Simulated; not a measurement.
# BiRbF6, a composed functional: a self-consistent calculation at fixed positions

Program: an electronic-structure code (development build), plane waves with its own PAW datasets. The cell is strained, with displaced atoms. It was generated, and needn't be a real material.

## Input

Lengths are in Å, energies in eV and positions fractional. Keys for the starting density, mixing and convergence are left out.

```yaml
crystal:
  lattice:
    - [3.82768, 2.235004, 2.603012]
    - [-3.867868, 2.343623, 2.569987]
    - [0.073972, -4.617754, 2.619616]
  atoms:
    - { symbol: Bi, position: [0.038288, 0.013415, 0.011001] }
    - { symbol: Rb, position: [0.49556, 0.508791, 0.523519] }
    - { symbol: F, position: [0.725473, 0.783612, 0.114466] }
    - { symbol: F, position: [0.118098, 0.743176, 0.789212] }
    - { symbol: F, position: [0.7731, 0.112665, 0.744722] }
    - { symbol: F, position: [0.288597, 0.199642, 0.915755] }
    - { symbol: F, position: [0.880843, 0.28861, 0.233443] }
    - { symbol: F, position: [0.210344, 0.913672, 0.289753] }
kpoints:
  mp_grid: { grid: [4, 4, 4], shift: [0.0, 0.5, 0.0] }
magnetization:
  spin_polarized: false
scf:
  occupations: { method: fermi_dirac }
  lower_state_search: "off"
hamiltonian:
  pseudopotentials: { kind: paw }
  xc: { exchange: pbe, correlation: lda }
basis:
  ecutwfc: 420
```

## Result

- Free energy: -20707.6879 eV per cell, -2588.4610 eV per atom (its zero depends on the PAW datasets)
- Energy extrapolated to zero smearing: -20707.6879 eV per cell
- Valence electrons: 66
- k-points at the start of the run: 32
- Spin: not polarised

Electrons near each atom are the smooth valence density's integral over a sphere (radii in Å: Bi 1.40, Rb 1.40, F 0.96). The spheres may overlap, only waves up to 11 Å⁻¹ are summed, and the values aren't ionic charges.

| Atom | Electrons |
|---|---|
| Bi 1 | 14.59 |
| Rb 2 | 7.44 |
| F 3 | 6.70 |
| F 4 | 6.86 |
| F 5 | 6.72 |
| F 6 | 6.95 |
| F 7 | 6.72 |
| F 8 | 6.84 |

Long-wave Fourier components of the smooth valence density, as its integral over the cell times exp(-iG·r), in electrons:

| h k l | d, Å | Re | Im |
|---|---|---|---|
| 0 0 1 | 5.193 | 15.7 | -0.83 |
| 0 1 0 | 5.093 | 16.7 | -1.06 |
| 1 0 0 | 5.062 | 13.9 | -2.33 |
| 0 1 -1 | 3.999 | 14.1 | -0.79 |
| 1 0 -1 | 3.903 | 10.6 | 0.33 |
| 1 -1 0 | 3.847 | 11.1 | -3.63 |
| 1 0 1 | 3.399 | 15.4 | -3.81 |
| 1 1 0 | 3.379 | 16.5 | -3.86 |
| 0 1 1 | 3.357 | 16.0 | -1.66 |
| 1 1 -1 | 3.145 | 10.6 | -3.38 |
| 1 -1 1 | 3.131 | 10.3 | -3.73 |
| 1 -1 -1 | 3.053 | 10.9 | -0.57 |
| 1 1 1 | 2.597 | -19.7 | 0.99 |
| 0 0 2 | 2.596 | -5.84 | 0.96 |

This state isn't known to be the ground state.
